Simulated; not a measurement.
# B2Os3S, PBE with spin-orbit coupling: a self-consistent calculation at fixed positions

Program: an electronic-structure code (development build), plane waves with its own PAW datasets. The cell is a known structure type with other elements put in, then strained and with its atoms displaced. It was generated, and needn't be a real material.

## Input

Lengths are in Å, energies in eV and positions fractional. Keys for the starting density, mixing and convergence are left out.

```yaml
crystal:
  lattice:
    - [5.457959, 0.052588, 0.002011]
    - [-2.683437, 4.535915, -0.018989]
    - [0.001129, -0.011664, 3.076117]
  atoms:
    - { symbol: B, position: [0.339434, 0.672642, 0.990762] }
    - { symbol: B, position: [0.67046, 0.329126, 0.001782] }
    - { symbol: Os, position: [0.501377, 0.999834, 0.500701] }
    - { symbol: Os, position: [0.493852, 0.494603, 0.493027] }
    - { symbol: Os, position: [0.001671, 0.499528, 0.50558] }
    - { symbol: S, position: [0.004093, 0.002051, 0.991807] }
kpoints:
  mp_grid: { grid: [4, 4, 6], shift: [0.5, 0.5, 0.5] }
magnetization:
  noncollinear: true
  spin_orbit: true
scf:
  occupations: { method: cold, width: 0.0432 }
hamiltonian:
  pseudopotentials: { kind: paw_fr }
  xc: pbe
basis:
  ecutwfc: 420
```

## Result

- Free energy: -35450.6310 eV per cell, -5908.4385 eV per atom (its zero depends on the PAW datasets)
- Energy extrapolated to zero smearing: -35450.6307 eV per cell
- Valence electrons: 60
- k-points at the start of the run: 48
- Spin: spinor wavefunctions, with every site's spin moment under 0.01 μB

Electrons near each atom are the smooth valence density's integral over a sphere (radii in Å: B 1.15, Os 1.40, S 1.32). The spheres may overlap, only waves up to 11 Å⁻¹ are summed, and the values aren't ionic charges.

| Atom | Electrons |
|---|---|
| B 1 | 3.41 |
| B 2 | 3.38 |
| Os 3 | 15.26 |
| Os 4 | 15.14 |
| Os 5 | 15.09 |
| S 6 | 4.92 |

Long-wave Fourier components of the smooth valence density, as its integral over the cell times exp(-iG·r), in electrons:

| h k l | d, Å | Re | Im |
|---|---|---|---|
| 1 0 0 | 4.724 | -10.5 | -0.54 |
| 1 -1 0 | 4.643 | -10.5 | 0.35 |
| 0 1 0 | 4.561 | -10.2 | -0.48 |
| 0 0 1 | 3.076 | -22.2 | 0.17 |
| 2 -1 0 | 2.729 | -3.72 | -0.53 |
| 1 1 0 | 2.679 | -3.73 | 0.53 |
| 1 -2 0 | 2.635 | -3.68 | 0.13 |
| 1 0 -1 | 2.582 | 8.26 | -0.34 |
| 1 0 1 | 2.574 | 8.35 | 0.93 |
| 1 -1 1 | 2.570 | 8.17 | -0.78 |
| 0 1 -1 | 2.559 | 8.36 | 0.09 |
| 1 -1 -1 | 2.559 | 8.28 | 0.36 |
| 0 1 1 | 2.541 | 8.13 | 0.41 |
| 2 0 0 | 2.362 | 20.8 | 0.25 |

This state isn't known to be the ground state.
